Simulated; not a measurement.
# Ni2, PBE: a self-consistent calculation at fixed positions

Program: an electronic-structure code (development build), plane waves with its own PAW datasets. The cell is a known structure type with other elements put in, at an estimated volume. It was generated, and needn't be a real material.

## Input

Lengths are in Å, energies in eV and positions fractional. Keys for the starting density, mixing and convergence are left out.

```yaml
crystal:
  lattice:
    - [2.679178, 0.0, 0.0]
    - [-1.339589, 2.320238, 0.0]
    - [0.0, 0.0, 4.269601]
  atoms:
    - { symbol: Ni, position: [0.33333, 0.66667, 0.25] }
    - { symbol: Ni, position: [0.66666, 0.33333, 0.75] }
kpoints:
  mp_grid: { grid: [8, 8, 4], shift: [0.0, 0.0, 0.0] }
magnetization:
  spin_polarized: false
scf:
  occupations: { method: fermi_dirac }
  lower_state_search: "off"
hamiltonian:
  pseudopotentials: { kind: paw }
  xc: pbe
basis:
  ecutwfc: 420
```

## Result

- Free energy: -11678.9394 eV per cell, -5839.4697 eV per atom (its zero depends on the PAW datasets)
- Energy extrapolated to zero smearing: -11678.8266 eV per cell
- Valence electrons: 36
- k-points at the start of the run: 30
- Spin: not polarised

Electrons near each atom are the smooth valence density's integral over a sphere (radii in Å: Ni 1.38). The spheres may overlap, only waves up to 11 Å⁻¹ are summed, and the values aren't ionic charges.

| Atom | Electrons |
|---|---|
| Ni 1 | 17.48 |
| Ni 2 | 17.48 |

Long-wave Fourier components of the smooth valence density, as its integral over the cell times exp(-iG·r), in electrons:

| h k l | d, Å | Re | Im |
|---|---|---|---|
| 0 1 0 | 2.320 | -11.7 | 0.00 |
| 1 0 0 | 2.320 | -11.7 | 0.00 |
| 1 -1 0 | 2.320 | -11.7 | 0.00 |
| 0 0 2 | 2.135 | -22.0 | 0.00 |
| 0 1 1 | 2.039 | 18.4 | 0.00 |
| 0 1 -1 | 2.039 | -18.4 | 0.00 |
| 1 0 1 | 2.039 | -18.4 | 0.00 |
| 1 0 -1 | 2.039 | 18.4 | 0.00 |
| 1 -1 1 | 2.039 | 18.4 | 0.00 |
| 1 -1 -1 | 2.039 | -18.4 | 0.00 |
| 0 1 2 | 1.571 | 8.30 | 0.00 |
| 0 1 -2 | 1.571 | 8.30 | 0.00 |
| 1 0 2 | 1.571 | 8.30 | 0.00 |
| 1 0 -2 | 1.571 | 8.30 | 0.00 |

This state isn't known to be the ground state.
